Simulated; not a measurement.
# Pd4Lu4Re2, PBE0: a self-consistent calculation at fixed positions

Program: an electronic-structure code (development build), plane waves with its own PAW datasets. The cell is a known structure type with other elements put in, at an estimated volume. It was generated, and needn't be a real material.

## Input

Lengths are in Å, energies in eV and positions fractional. Keys for the starting density, mixing and convergence are left out.

```yaml
crystal:
  lattice:
    - [7.33129, 0.0, 0.0]
    - [0.0, 7.33129, 0.0]
    - [0.0, 0.0, 3.39252]
  atoms:
    - { symbol: Pd, position: [0.3717, 0.8717, 0.0] }
    - { symbol: Pd, position: [0.1283, 0.3717, 0.0] }
    - { symbol: Pd, position: [0.6283, 0.1283, 0.0] }
    - { symbol: Pd, position: [0.8717, 0.6283, 0.0] }
    - { symbol: Lu, position: [0.1684, 0.6684, 0.5] }
    - { symbol: Lu, position: [0.3316, 0.1684, 0.5] }
    - { symbol: Lu, position: [0.8316, 0.3316, 0.5] }
    - { symbol: Lu, position: [0.6684, 0.8316, 0.5] }
    - { symbol: Re, position: [0.0, 0.0, 0.0] }
    - { symbol: Re, position: [0.5, 0.5, 0.0] }
kpoints:
  mp_grid: { grid: [2, 2, 3], shift: [0, 0, 0] }
magnetization:
  spin_polarized: false
scf:
  occupations: { method: fermi_dirac }
hamiltonian:
  pseudopotentials: { kind: paw }
  xc: pbe0
basis:
  ecutwfc: 420
```

## Result

The hybrid ran on the mesh above. Its free energy and density were then corrected to a 3×3×5 mesh, by adding the change that a PBE run showed between the two meshes.

- Free energy: -108553.4719 eV per cell, -10855.3472 eV per atom (its zero depends on the PAW datasets)
- Valence electrons: 202
- k-points at the start of the run: 6
- Spin: not polarised

Electrons near each atom are the smooth valence density's integral over a sphere (radii in Å: Pd 1.40, Lu 1.40, Re 1.40). The spheres may overlap, only waves up to 11 Å⁻¹ are summed, and the values aren't ionic charges.

| Atom | Electrons |
|---|---|
| Pd 1 | 17.68 |
| Pd 2 | 17.68 |
| Pd 3 | 17.68 |
| Pd 4 | 17.68 |
| Lu 5 | 23.04 |
| Lu 6 | 23.04 |
| Lu 7 | 23.04 |
| Lu 8 | 23.04 |
| Re 9 | 13.34 |
| Re 10 | 13.34 |

Long-wave Fourier components of the smooth valence density, as its integral over the cell times exp(-iG·r), in electrons:

| h k l | d, Å | Re | Im |
|---|---|---|---|
| 1 1 0 | 5.184 | -26.0 | 0.00 |
| 1 -1 0 | 5.184 | -26.0 | 0.00 |
| 0 2 0 | 3.666 | -22.0 | 0.00 |
| 2 0 0 | 3.666 | -22.0 | 0.00 |
| 0 0 1 | 3.393 | -3.87 | 0.00 |
| 1 2 0 | 3.279 | -17.8 | 0.00 |
| 1 -2 0 | 3.279 | 17.8 | 0.00 |
| 2 1 0 | 3.279 | 17.8 | 0.00 |
| 2 -1 0 | 3.279 | -17.8 | 0.00 |
| 1 1 1 | 2.839 | 9.82 | 0.00 |
| 1 1 -1 | 2.839 | 9.82 | 0.00 |
| 1 -1 1 | 2.839 | 9.82 | 0.00 |
| 1 -1 -1 | 2.839 | 9.82 | 0.00 |
| 2 2 0 | 2.592 | 30.5 | 0.00 |

This state isn't known to be the ground state.
